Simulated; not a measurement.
# ScS, revPBE: a self-consistent calculation at fixed positions

Program: an electronic-structure code (development build), plane waves with its own PAW datasets. The cell is a known structure type with other elements put in, then strained and with its atoms displaced. It was generated, and needn't be a real material.

## Input

Lengths are in Å, energies in eV and positions fractional. Keys for the starting density, mixing and convergence are left out.

```yaml
crystal:
  lattice:
    - [0.066667, 2.532031, 2.708515]
    - [2.781444, -0.004314, 2.779496]
    - [2.703763, 2.525332, 0.073366]
  atoms:
    - { symbol: Sc, position: [0.04869, 0.996928, 0.962417] }
    - { symbol: S, position: [0.472804, 0.534059, 0.458019] }
kpoints:
  mp_grid: { grid: [6, 6, 6], shift: [0.0, 0.5, 0.5] }
magnetization:
  spin_polarized: false
scf:
  occupations: { method: cold, width: 0.1253 }
  lower_state_search: "off"
hamiltonian:
  pseudopotentials: { kind: paw }
  xc: revpbe
basis:
  ecutwfc: 420
```

## Result

- Free energy: -3046.8058 eV per cell, -1523.4029 eV per atom (its zero depends on the PAW datasets)
- Energy extrapolated to zero smearing: -3046.8062 eV per cell
- Valence electrons: 17
- k-points at the start of the run: 108
- Spin: not polarised

Electrons near each atom are the smooth valence density's integral over a sphere (radii in Å: Sc 1.40, S 1.32). The spheres may overlap, only waves up to 11 Å⁻¹ are summed, and the values aren't ionic charges.

| Atom | Electrons |
|---|---|
| Sc 1 | 9.67 |
| S 2 | 5.55 |

Long-wave Fourier components of the smooth valence density, as its integral over the cell times exp(-iG·r), in electrons:

| h k l | d, Å | Re | Im |
|---|---|---|---|
| 0 1 0 | 3.109 | 3.76 | 0.76 |
| 1 1 1 | 3.102 | 3.75 | -0.98 |
| 1 0 0 | 3.007 | 3.42 | -2.42 |
| 0 0 1 | 2.997 | 3.58 | 0.78 |
| 0 1 1 | 2.706 | 7.79 | 1.58 |
| 1 1 0 | 2.704 | 7.73 | -1.74 |
| 1 0 1 | 2.531 | 7.00 | 0.40 |
| 1 2 1 | 1.966 | 4.77 | -0.12 |
| 1 0 -1 | 1.864 | 3.75 | -1.96 |
| 1 -1 0 | 1.852 | 3.92 | -0.94 |
| 2 1 1 | 1.849 | 3.87 | -1.05 |
| 0 1 -1 | 1.847 | 3.97 | -1.03 |
| 1 1 2 | 1.845 | 3.97 | 0.92 |
| 0 2 1 | 1.647 | 2.73 | 0.84 |

This state isn't known to be the ground state.
